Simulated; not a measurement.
# TiSe2Li, a composed functional: a self-consistent calculation at fixed positions

Program: an electronic-structure code (development build), plane waves with its own PAW datasets. The cell is a known structure type with other elements put in, at an estimated volume. It was generated, and needn't be a real material.

## Input

Lengths are in Å, energies in eV and positions fractional. Keys for the starting density, mixing and convergence are left out.

```yaml
crystal:
  lattice:
    - [1.788575, 3.0979, 0.0]
    - [-1.788575, 3.0979, 0.0]
    - [0.0, 0.0, 6.399261]
  atoms:
    - { symbol: Ti, position: [0.0, 0.0, 0.0] }
    - { symbol: Se, position: [0.33333, 0.33334, 0.238] }
    - { symbol: Se, position: [0.66667, 0.66666, 0.762] }
    - { symbol: Li, position: [0.0, 0.0, 0.5] }
kpoints:
  mp_grid: { grid: [4, 4, 2], shift: [0, 0, 0] }
magnetization:
  spin_polarized: false
scf:
  occupations: { method: fermi_dirac }
hamiltonian:
  pseudopotentials: { kind: paw }
  xc:
    exchange: pbe
    correlation: pbe
    exx: { coeff: 0.348, omega: 0.265 }
basis:
  ecutwfc: 420
```

## Result

The hybrid ran on the mesh above. Its free energy and density were then corrected to a 6×6×3 mesh, by adding the change that a PBE run showed between the two meshes.

- Free energy: -13651.2561 eV per cell, -3412.8140 eV per atom (its zero depends on the PAW datasets)
- Valence electrons: 47
- k-points at the start of the run: 8
- Spin: not polarised

Electrons near each atom are the smooth valence density's integral over a sphere (radii in Å: Ti 1.40, Se 1.40, Li 1.40). The spheres may overlap, only waves up to 11 Å⁻¹ are summed, and the values aren't ionic charges.

| Atom | Electrons |
|---|---|
| Ti 1 | 10.92 |
| Se 2 | 15.22 |
| Se 3 | 15.22 |
| Li 4 | 2.79 |

Long-wave Fourier components of the smooth valence density, as the integral over the cell of the density times exp(-iG·r), in electrons:

| h k l | d, Å | Re | Im |
|---|---|---|---|
| 0 0 1 | 6.399 | 10.1 | 0.00 |
| 0 0 2 | 3.200 | -13.1 | 0.00 |
| 1 1 0 | 3.098 | -1.89 | 0.00 |
| 0 1 0 | 3.098 | -1.89 | 0.00 |
| 1 0 0 | 3.098 | -1.89 | 0.00 |
| 1 1 1 | 2.788 | 22.1 | 0.00 |
| 1 1 -1 | 2.788 | -13.7 | 0.00 |
| 0 1 1 | 2.788 | -13.7 | 0.00 |
| 0 1 -1 | 2.788 | 22.1 | 0.00 |
| 1 0 1 | 2.788 | -13.7 | 0.00 |
| 1 0 -1 | 2.788 | 22.1 | 0.00 |
| 0 1 2 | 2.226 | 13.2 | 0.00 |
| 0 1 -2 | 2.226 | 17.7 | 0.00 |
| 1 0 2 | 2.226 | 13.2 | 0.00 |

This state isn't known to be the ground state.
